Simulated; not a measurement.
# Cr2Si4Yb4, PBE: a self-consistent calculation at fixed positions

Program: an electronic-structure code (development build), plane waves with its own PAW datasets. The cell is a known structure type with other elements put in, then strained and with its atoms displaced. It was generated, and needn't be a real material.

## Input

Lengths are in Å, energies in eV and positions fractional. Keys for the starting density, mixing and convergence are left out.

```yaml
crystal:
  lattice:
    - [6.478062, -0.119592, -0.09923]
    - [-0.119592, 7.036035, 0.249964]
    - [-0.061988, 0.156149, 4.119071]
  atoms:
    - { symbol: Cr, position: [0.030131, 0.013281, 0.98975] }
    - { symbol: Cr, position: [0.501926, 0.520101, 0.928749] }
    - { symbol: Si, position: [0.37696, 0.870493, 0.989357] }
    - { symbol: Si, position: [0.126681, 0.351067, 0.013325] }
    - { symbol: Si, position: [0.613924, 0.099555, 0.017669] }
    - { symbol: Si, position: [0.870047, 0.628511, 0.033977] }
    - { symbol: Yb, position: [0.175229, 0.675113, 0.527172] }
    - { symbol: Yb, position: [0.308732, 0.173053, 0.467507] }
    - { symbol: Yb, position: [0.801305, 0.333818, 0.502144] }
    - { symbol: Yb, position: [0.691779, 0.83964, 0.455782] }
kpoints:
  mp_grid: { grid: [3, 3, 5], shift: [0.0, 0.0, 0.5] }
magnetization:
  spin_polarized: false
scf:
  occupations: { method: fermi_dirac }
  lower_state_search: "off"
hamiltonian:
  pseudopotentials: { kind: paw }
  xc: pbe
basis:
  ecutwfc: 420
```

## Result

- Free energy: -64479.1307 eV per cell, -6447.9131 eV per atom (its zero depends on the PAW datasets)
- Energy extrapolated to zero smearing: -64478.7895 eV per cell
- Valence electrons: 140
- k-points at the start of the run: 23
- Spin: not polarised

Electrons near each atom are the smooth valence density's integral over a sphere (radii in Å: Cr 1.40, Si 1.40, Yb 1.40). The spheres may overlap, only waves up to 11 Å⁻¹ are summed, and the values aren't ionic charges.

| Atom | Electrons |
|---|---|
| Cr 1 | 13.26 |
| Cr 2 | 13.16 |
| Si 3 | 3.74 |
| Si 4 | 3.57 |
| Si 5 | 3.66 |
| Si 6 | 3.50 |
| Yb 7 | 22.20 |
| Yb 8 | 22.27 |
| Yb 9 | 22.16 |
| Yb 10 | 22.26 |

Long-wave Fourier components of the smooth valence density, as its integral over the cell times exp(-iG·r), in electrons:

| h k l | d, Å | Re | Im |
|---|---|---|---|
| 0 1 0 | 7.018 | 1.72 | 0.46 |
| 1 0 0 | 6.473 | 0.60 | -1.07 |
| 1 -1 0 | 4.840 | 4.42 | -2.71 |
| 1 1 0 | 4.680 | 2.92 | -2.45 |
| 0 0 1 | 4.110 | -45.8 | -0.88 |
| 0 1 1 | 3.664 | -1.05 | -8.38 |
| 1 0 -1 | 3.515 | -4.68 | -3.33 |
| 0 2 0 | 3.509 | -17.2 | -1.87 |
| 0 1 -1 | 3.439 | 3.18 | 10.3 |
| 1 0 1 | 3.426 | 3.54 | -2.42 |
| 1 -1 -1 | 3.249 | 28.4 | 6.48 |
| 2 0 0 | 3.237 | -30.3 | -7.40 |
| 1 1 1 | 3.131 | 25.8 | 8.81 |
| 1 -2 0 | 3.130 | 48.3 | 3.13 |

This state isn't known to be the ground state.
